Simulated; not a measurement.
# Cd3NIn, PBE: a self-consistent calculation at fixed positions

Program: an electronic-structure code (development build), plane waves with its own PAW datasets. The cell is a known structure type with other elements put in, then strained and with its atoms displaced. It was generated, and needn't be a real material.

## Input

Lengths are in Å, energies in eV and positions fractional. Keys for the starting density, mixing and convergence are left out.

```yaml
crystal:
  lattice:
    - [4.578297, -0.053756, -0.037898]
    - [-0.053756, 4.641931, -0.060069]
    - [-0.037898, -0.060069, 4.509635]
  atoms:
    - { symbol: Cd, position: [0.512994, 0.535107, 0.010209] }
    - { symbol: Cd, position: [0.025218, 0.469466, 0.487344] }
    - { symbol: Cd, position: [0.519144, 0.983266, 0.472379] }
    - { symbol: "N", position: [0.491755, 0.463529, 0.543851] }
    - { symbol: In, position: [0.973894, 0.026436, 0.015329] }
kpoints:
  mp_grid: { grid: [4, 4, 4], shift: [0.0, 0.5, 0.0] }
magnetization:
  spin_polarized: false
scf:
  occupations: { method: gaussian, width: 0.1004 }
  lower_state_search: "off"
hamiltonian:
  pseudopotentials: { kind: paw }
  xc: pbe
basis:
  ecutwfc: 420
```

## Result

- Free energy: -30742.5027 eV per cell, -6148.5005 eV per atom (its zero depends on the PAW datasets)
- Energy extrapolated to zero smearing: -30742.4902 eV per cell
- Valence electrons: 78
- k-points at the start of the run: 32
- Spin: not polarised

Electrons near each atom are the smooth valence density's integral over a sphere (radii in Å: Cd 1.40, N 1.02, In 1.40). The spheres may overlap, only waves up to 11 Å⁻¹ are summed, and the values aren't ionic charges.

| Atom | Electrons |
|---|---|
| Cd 1 | 18.82 |
| Cd 2 | 18.80 |
| Cd 3 | 18.77 |
| N 4 | 4.74 |
| In 5 | 11.46 |

Long-wave Fourier components of the smooth valence density, as its integral over the cell times exp(-iG·r), in electrons:

| h k l | d, Å | Re | Im |
|---|---|---|---|
| 0 1 0 | 4.640 | -10.2 | -0.42 |
| 1 0 0 | 4.577 | -11.0 | 2.15 |
| 0 0 1 | 4.508 | -10.4 | -5.03 |
| 1 -1 0 | 3.298 | -1.85 | 12.1 |
| 0 1 -1 | 3.277 | -2.80 | 6.00 |
| 1 0 -1 | 3.240 | -3.13 | 2.70 |
| 1 1 0 | 3.220 | -3.23 | -3.50 |
| 0 1 1 | 3.191 | -2.12 | 1.63 |
| 1 0 1 | 3.184 | -2.38 | 3.61 |
| 1 -1 1 | 2.670 | 40.3 | -0.07 |
| 1 1 -1 | 2.659 | 40.4 | -6.81 |
| 1 -1 -1 | 2.653 | 37.5 | -4.97 |
| 1 1 1 | 2.583 | 38.5 | -1.70 |
| 0 2 0 | 2.320 | 38.4 | 0.99 |

This state isn't known to be the ground state.
